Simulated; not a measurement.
# F4S4Hg6, a composed functional: a self-consistent calculation at fixed positions

Program: an electronic-structure code (development build), plane waves with its own PAW datasets. The cell is strained, with displaced atoms. It was generated, and needn't be a real material.

## Input

Lengths are in Å, energies in eV and positions fractional. Keys for the starting density, mixing and convergence are left out.

```yaml
crystal:
  lattice:
    - [-4.194756, 4.167332, 4.150398]
    - [4.204908, -4.176082, 4.169299]
    - [4.264016, 4.245342, -4.159147]
  atoms:
    - { symbol: F, position: [0.132807, 0.104547, 0.112048] }
    - { symbol: F, position: [0.508677, 0.995255, 0.43119] }
    - { symbol: F, position: [0.39899, 0.482616, 0.011507] }
    - { symbol: F, position: [0.973041, 0.390159, 0.520007] }
    - { symbol: S, position: [0.608112, 0.568723, 0.585266] }
    - { symbol: S, position: [0.48588, 0.03458, 0.917352] }
    - { symbol: S, position: [0.92337, 0.478432, 0.970916] }
    - { symbol: S, position: [0.017132, 0.898667, 0.509244] }
    - { symbol: Hg, position: [0.241797, 0.581019, 0.330777] }
    - { symbol: Hg, position: [0.734685, 0.940297, 0.190289] }
    - { symbol: Hg, position: [0.285924, 0.233387, 0.561081] }
    - { symbol: Hg, position: [0.119937, 0.719879, 0.884964] }
    - { symbol: Hg, position: [0.608039, 0.342855, 0.272228] }
    - { symbol: Hg, position: [0.906508, 0.152562, 0.771838] }
kpoints:
  mp_grid: { grid: [3, 3, 3], shift: [0.0, 0.5, 0.0] }
magnetization:
  spin_polarized: false
scf:
  occupations: { method: gaussian, width: 0.0173 }
  lower_state_search: "off"
hamiltonian:
  pseudopotentials: { kind: paw }
  xc:
    exchange: { pbe: { weight: 1.0, kappa: 0.91, mu: 0.1902 } }
    correlation: lda
basis:
  ecutwfc: 420
```

## Result

- Free energy: -90088.2207 eV per cell, -6434.8729 eV per atom (its zero depends on the PAW datasets)
- Energy extrapolated to zero smearing: -90088.2207 eV per cell
- Valence electrons: 172
- k-points at the start of the run: 14
- Spin: not polarised

Electrons near each atom are the smooth valence density's integral over a sphere (radii in Å: F 0.96, S 1.32, Hg 1.40). The spheres may overlap, only waves up to 11 Å⁻¹ are summed, and the values aren't ionic charges.

| Atom | Electrons |
|---|---|
| F 1 | 6.63 |
| F 2 | 6.63 |
| F 3 | 6.63 |
| F 4 | 6.65 |
| S 5 | 5.26 |
| S 6 | 5.19 |
| S 7 | 5.52 |
| S 8 | 5.23 |
| Hg 9 | 18.38 |
| Hg 10 | 18.36 |
| Hg 11 | 18.48 |
| Hg 12 | 18.54 |
| Hg 13 | 18.58 |
| Hg 14 | 18.51 |

Long-wave Fourier components of the smooth valence density, as its integral over the cell times exp(-iG·r), in electrons:

| h k l | d, Å | Re | Im |
|---|---|---|---|
| 0 0 1 | 6.017 | -6.11 | -14.2 |
| 0 1 0 | 5.942 | -0.43 | -19.9 |
| 1 0 -1 | 5.927 | 0.77 | -21.4 |
| 0 1 -1 | 5.921 | 1.94 | 12.0 |
| 1 -1 0 | 5.920 | -4.21 | 14.2 |
| 1 0 0 | 5.909 | 8.32 | -11.5 |
| 1 -1 -1 | 4.234 | -12.2 | 1.71 |
| 1 -1 1 | 4.206 | -5.40 | 0.43 |
| 1 1 -1 | 4.160 | -6.53 | 8.24 |
| 0 1 1 | 3.463 | 10.2 | 24.5 |
| 1 0 -2 | 3.460 | -13.7 | -35.3 |
| 0 1 -2 | 3.451 | 13.1 | 20.5 |
| 1 0 1 | 3.449 | 18.3 | 35.6 |
| 1 -2 0 | 3.428 | 15.4 | 34.8 |

This state isn't known to be the ground state.
